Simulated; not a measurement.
# Rb2KF6V, PBE: a self-consistent calculation at fixed positions

Program: an electronic-structure code (development build), plane waves with its own PAW datasets. The cell is strained, with displaced atoms. It was generated, and needn't be a real material.

## Input

Lengths are in Å, energies in eV and positions fractional. Keys for the starting density, mixing and convergence are left out.

```yaml
crystal:
  lattice:
    - [0.06119, 4.670386, 4.491274]
    - [4.574374, 0.29396, 4.258504]
    - [4.613591, 4.476834, 0.254742]
  atoms:
    - { symbol: Rb, position: [0.252001, 0.243106, 0.259514] }
    - { symbol: Rb, position: [0.776193, 0.730606, 0.736009] }
    - { symbol: K, position: [0.541249, 0.537392, 0.444605] }
    - { symbol: F, position: [0.8366, 0.198814, 0.20064] }
    - { symbol: F, position: [0.186306, 0.795174, 0.213302] }
    - { symbol: F, position: [0.21227, 0.846525, 0.757827] }
    - { symbol: F, position: [0.77209, 0.213733, 0.773978] }
    - { symbol: F, position: [0.248701, 0.184056, 0.784791] }
    - { symbol: F, position: [0.773206, 0.818098, 0.188096] }
    - { symbol: V, position: [0.007443, 0.996386, 0.002861] }
kpoints:
  mp_grid: { grid: [4, 4, 4], shift: [0.0, 0.0, 0.0] }
magnetization:
  spin_polarized: true
scf:
  occupations: { method: fermi_dirac }
hamiltonian:
  pseudopotentials: { kind: paw }
  xc: pbe
basis:
  ecutwfc: 420
```

## Result

- Free energy: -15845.1469 eV per cell, -1584.5147 eV per atom (its zero depends on the PAW datasets)
- Energy extrapolated to zero smearing: -15845.0704 eV per cell
- Valence electrons: 82
- k-points at the start of the run: 36
- Spin: collinear
- Total spin moment of the cell: about 2.0 μB

Electrons near each atom are the smooth valence density's integral over a sphere (radii in Å: Rb 1.40, K 1.40, F 0.96, V 1.40). The spheres may overlap, only waves up to 11 Å⁻¹ are summed, and the values aren't ionic charges. The spin moments are the program's own, from other spheres that don't overlap.

| Atom | Electrons | Spin moment, μB |
|---|---|---|
| Rb 1 | 7.46 | 0.00 |
| Rb 2 | 7.45 | 0.00 |
| K 3 | 7.97 | 0.00 |
| F 4 | 6.76 | 0.01 |
| F 5 | 6.82 | 0.03 |
| F 6 | 6.77 | 0.01 |
| F 7 | 6.71 | 0.01 |
| F 8 | 6.76 | 0.01 |
| F 9 | 6.81 | 0.01 |
| V 10 | 14.40 | 1.30 |

Long-wave Fourier components of the smooth valence density, as its integral over the cell times exp(-iG·r), in electrons:

| h k l | d, Å | Re | Im |
|---|---|---|---|
| 1 1 1 | 5.326 | 12.7 | 0.48 |
| 1 0 0 | 5.234 | 14.3 | 0.87 |
| 0 0 1 | 4.913 | 11.7 | -1.71 |
| 0 1 0 | 4.859 | 17.6 | 0.72 |
| 0 1 1 | 4.562 | 20.1 | 0.91 |
| 1 0 1 | 4.405 | 18.3 | -1.21 |
| 1 1 0 | 4.228 | 17.5 | -4.76 |
| 2 1 1 | 3.237 | 12.7 | -9.32 |
| 1 1 2 | 3.204 | 13.4 | 0.29 |
| 1 -1 0 | 3.135 | 15.8 | -4.33 |
| 1 2 1 | 3.106 | 15.8 | 2.54 |
| 1 0 -1 | 3.096 | 13.0 | 1.18 |
| 0 1 -1 | 2.893 | 12.2 | -3.24 |
| 1 2 2 | 2.773 | -1.46 | 1.71 |

This state isn't known to be the ground state.
